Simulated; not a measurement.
# Ba2ZnN2, r2SCAN: a self-consistent calculation at fixed positions

Program: an electronic-structure code (development build), plane waves with its own PAW datasets. The cell is strained, with displaced atoms. It was generated, and needn't be a real material.

## Input

Lengths are in Å, energies in eV and positions fractional. Keys for the starting density, mixing and convergence are left out.

```yaml
crystal:
  lattice:
    - [0.009806, 4.167322, -0.008751]
    - [4.158815, 0.009806, -0.010231]
    - [2.100395, 2.102322, -6.535791]
  atoms:
    - { symbol: Ba, position: [0.390563, 0.332681, 0.317006] }
    - { symbol: Ba, position: [0.650216, 0.676578, 0.684976] }
    - { symbol: Zn, position: [0.020793, 0.976252, 0.983632] }
    - { symbol: "N", position: [0.132338, 0.113222, 0.722464] }
    - { symbol: "N", position: [0.887997, 0.824363, 0.266023] }
kpoints:
  mp_grid: { grid: [5, 5, 3], shift: [0.0, 0.5, 0.0] }
magnetization:
  spin_polarized: false
scf:
  occupations: { method: fermi_dirac, width: 0.1009 }
  lower_state_search: "off"
hamiltonian:
  pseudopotentials: { kind: paw }
  xc: r2scan
basis:
  ecutwfc: 500
```

## Result

- Free energy: -16027.0165 eV per cell, -3205.4033 eV per atom (its zero depends on the PAW datasets)
- Energy extrapolated to zero smearing: -16027.0160 eV per cell
- Valence electrons: 42
- k-points at the start of the run: 38
- Spin: not polarised

Electrons near each atom are the smooth valence density's integral over a sphere (radii in Å: Ba 1.40, Zn 1.40, N 1.02). The spheres may overlap, only waves up to 11 Å⁻¹ are summed, and the values aren't ionic charges.

| Atom | Electrons |
|---|---|
| Ba 1 | 7.41 |
| Ba 2 | 7.39 |
| Zn 3 | 12.27 |
| N 4 | 4.88 |
| N 5 | 4.74 |

Long-wave Fourier components of the smooth valence density, as the integral over the cell of the density times exp(-iG·r), in electrons:

| h k l | d, Å | Re | Im |
|---|---|---|---|
| 0 0 1 | 6.526 | 3.34 | 1.08 |
| 1 0 1 | 3.975 | 10.6 | 0.14 |
| 0 1 1 | 3.968 | 8.72 | 4.00 |
| 1 0 0 | 3.965 | 8.65 | -0.75 |
| 0 1 0 | 3.957 | 9.79 | 2.58 |
| 0 0 2 | 3.263 | -4.39 | 1.31 |
| 1 0 2 | 3.016 | 9.01 | -0.39 |
| 0 1 2 | 3.014 | 9.07 | 1.15 |
| 1 0 -1 | 3.003 | 9.06 | -2.18 |
| 0 1 -1 | 2.999 | 9.20 | -0.73 |
| 1 1 1 | 2.951 | 21.6 | 1.12 |
| 1 -1 0 | 2.937 | 20.9 | -4.69 |
| 1 1 2 | 2.695 | 3.91 | 2.00 |
| 1 1 0 | 2.682 | 5.37 | 0.29 |

This state isn't known to be the ground state.
